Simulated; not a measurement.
# Cu4P4O12, PBE +U: a self-consistent calculation at fixed positions

Program: an electronic-structure code (development build), plane waves with its own PAW datasets. The cell is a known structure type with other elements put in, at an estimated volume. It was generated, and needn't be a real material.

## Input

Lengths are in Å, energies in eV and positions fractional. Keys for the starting density, mixing and convergence are left out.

```yaml
crystal:
  lattice:
    - [2.48776556, 4.30893685, 0.0]
    - [7.46329669, -4.30893685, 0.0]
    - [-2.48776556, 1.43630899, 5.29916707]
  atoms:
    - { symbol: Cu, position: [0.0, 0.0, 0.0], spin: 1.0 }
    - { symbol: Cu, position: [0.5, 0.5, 0.0], spin: 1.0 }
    - { symbol: Cu, position: [0.0, 0.5, 0.5], spin: 1.0 }
    - { symbol: Cu, position: [0.5, 0.0, 0.5], spin: 1.0 }
    - { symbol: P, position: [0.0, 0.25, 0.75] }
    - { symbol: P, position: [0.5, 0.75, 0.75] }
    - { symbol: P, position: [0.0, 0.75, 0.25] }
    - { symbol: P, position: [0.5, 0.25, 0.25] }
    - { symbol: O, position: [0.2201, 0.75, 0.75] }
    - { symbol: O, position: [0.7201, 0.25, 0.75] }
    - { symbol: O, position: [0.13995, 0.38995, 0.75] }
    - { symbol: O, position: [0.63995, 0.88995, 0.75] }
    - { symbol: O, position: [0.13995, 0.11005, 0.75] }
    - { symbol: O, position: [0.63995, 0.61005, 0.75] }
    - { symbol: O, position: [0.2799, 0.75, 0.25] }
    - { symbol: O, position: [0.7799, 0.25, 0.25] }
    - { symbol: O, position: [0.36005, 0.11005, 0.25] }
    - { symbol: O, position: [0.86005, 0.61005, 0.25] }
    - { symbol: O, position: [0.36005, 0.38995, 0.25] }
    - { symbol: O, position: [0.86005, 0.88995, 0.25] }
kpoints:
  mp_grid: { grid: [4, 3, 4], shift: [0.0, 0.0, 0.5] }
magnetization:
  spin_polarized: true
scf:
  occupations: { method: gaussian, width: 0.2293 }
hamiltonian:
  pseudopotentials: { kind: paw }
  xc: pbe
  hubbard: { projectors: atomic, sites: [{ species: Cu, l: d, u_eff: 6.83 }] }
total_charge: 1
basis:
  ecutwfc: 420
```

## Result

- Free energy: -36328.5622 eV per cell, -1816.4281 eV per atom (its zero depends on the PAW datasets)
- Energy extrapolated to zero smearing: -36328.4906 eV per cell
- Valence electrons: 167
- k-points at the start of the run: 18
- Spin: collinear
- Total spin moment of the cell: about 1.0 μB

Electrons near each atom are the smooth valence density's integral over a sphere (radii in Å: Cu 1.40, P 1.39, O 0.95). The spheres may overlap, only waves up to 11 Å⁻¹ are summed, and the values aren't ionic charges. The spin moments are the program's own, from other spheres that don't overlap.

| Atom | Electrons | Spin moment, μB |
|---|---|---|
| Cu 1 | 18.23 | 0.16 |
| Cu 2 | 18.23 | 0.16 |
| Cu 3 | 18.23 | 0.16 |
| Cu 4 | 18.23 | 0.16 |
| P 5 | 10.70 | 0.00 |
| P 6 | 10.70 | 0.00 |
| P 7 | 10.70 | 0.00 |
| P 8 | 10.70 | 0.00 |
| O 9 | 5.99 | 0.03 |
| O 10 | 5.99 | 0.03 |
| O 11 | 6.00 | 0.01 |
| O 12 | 6.00 | 0.01 |
| O 13 | 6.00 | 0.01 |
| O 14 | 6.00 | 0.01 |
| O 15 | 5.99 | 0.03 |
| O 16 | 5.99 | 0.03 |
| O 17 | 6.00 | 0.01 |
| O 18 | 6.00 | 0.01 |
| O 19 | 6.00 | 0.01 |
| O 20 | 6.00 | 0.01 |

Long-wave Fourier components of the smooth valence density, as its integral over the cell times exp(-iG·r), in electrons:

| h k l | d, Å | Re | Im |
|---|---|---|---|
| 1 1 0 | 4.159 | -0.04 | 0.00 |
| 1 -1 0 | 4.159 | 0.04 | 0.00 |
| 0 2 0 | 3.788 | 41.7 | 0.00 |
| 1 1 -1 | 3.788 | 41.7 | 0.00 |
| 1 -1 1 | 3.788 | 41.7 | 0.00 |
| 1 1 1 | 2.921 | 74.9 | 0.00 |
| 1 -1 -1 | 2.921 | 74.9 | 0.00 |
| 0 2 -2 | 2.921 | 74.9 | 0.00 |
| 0 0 2 | 2.650 | 0.31 | 0.00 |
| 1 1 -2 | 2.558 | 0.04 | 0.00 |
| 1 -1 2 | 2.558 | -0.04 | 0.00 |
| 2 0 0 | 2.488 | 36.4 | 0.00 |
| 1 3 -1 | 2.488 | 36.4 | 0.00 |
| 1 -3 1 | 2.488 | 36.4 | 0.00 |

This state isn't known to be the ground state.
